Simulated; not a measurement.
# As2Ag2Cs2, r2SCAN: a self-consistent calculation at fixed positions

Program: an electronic-structure code (development build), plane waves with its own PAW datasets. The cell is a known structure type with other elements put in, at an estimated volume. It was generated, and needn't be a real material.

## Input

Lengths are in Å, energies in eV and positions fractional. Keys for the starting density, mixing and convergence are left out.

```yaml
crystal:
  lattice:
    - [4.830678, 0.0, 0.0]
    - [-2.415339, 4.183495, 0.0]
    - [0.0, 0.0, 9.315784]
  atoms:
    - { symbol: As, position: [0.3333, 0.6667, 0.25] }
    - { symbol: As, position: [0.6666, 0.3333, 0.75] }
    - { symbol: Ag, position: [0.3333, 0.6667, 0.75] }
    - { symbol: Ag, position: [0.6666, 0.3333, 0.25] }
    - { symbol: Cs, position: [0.0, 0.0, 0.0] }
    - { symbol: Cs, position: [0.0, 0.0, 0.5] }
kpoints:
  mp_grid: { grid: [4, 4, 2], shift: [0.0, 0.0, 0.0] }
magnetization:
  spin_polarized: false
scf:
  occupations: { method: fermi_dirac, width: 0.0907 }
  lower_state_search: "off"
hamiltonian:
  pseudopotentials: { kind: paw }
  xc: r2scan
basis:
  ecutwfc: 500
```

## Result

- Free energy: -36309.2338 eV per cell, -6051.5390 eV per atom (its zero depends on the PAW datasets)
- Energy extrapolated to zero smearing: -36309.1234 eV per cell
- Valence electrons: 86
- k-points at the start of the run: 14
- Spin: not polarised

Electrons near each atom are the smooth valence density's integral over a sphere (radii in Å: As 1.40, Ag 1.40, Cs 1.40). The spheres may overlap, only waves up to 11 Å⁻¹ are summed, and the values aren't ionic charges.

| Atom | Electrons |
|---|---|
| As 1 | 13.89 |
| As 2 | 13.89 |
| Ag 3 | 17.96 |
| Ag 4 | 17.96 |
| Cs 5 | 6.72 |
| Cs 6 | 6.72 |

Long-wave Fourier components of the smooth valence density, as its integral over the cell times exp(-iG·r), in electrons:

| h k l | d, Å | Re | Im |
|---|---|---|---|
| 0 0 2 | 4.658 | -45.8 | 0.00 |
| 0 1 0 | 4.184 | -17.4 | 0.00 |
| 1 0 0 | 4.184 | -17.4 | -0.01 |
| 1 -1 0 | 4.184 | -17.4 | -0.01 |
| 0 1 1 | 3.816 | -5.23 | 0.00 |
| 0 1 -1 | 3.816 | 5.23 | 0.00 |
| 1 0 1 | 3.816 | 5.22 | 0.00 |
| 1 0 -1 | 3.816 | -5.22 | 0.00 |
| 1 -1 1 | 3.816 | -5.22 | 0.00 |
| 1 -1 -1 | 3.816 | 5.22 | 0.00 |
| 0 1 2 | 3.112 | 29.7 | 0.00 |
| 0 1 -2 | 3.112 | 29.7 | 0.00 |
| 1 0 2 | 3.112 | 29.7 | 0.01 |
| 1 0 -2 | 3.112 | 29.7 | 0.01 |

This state isn't known to be the ground state.
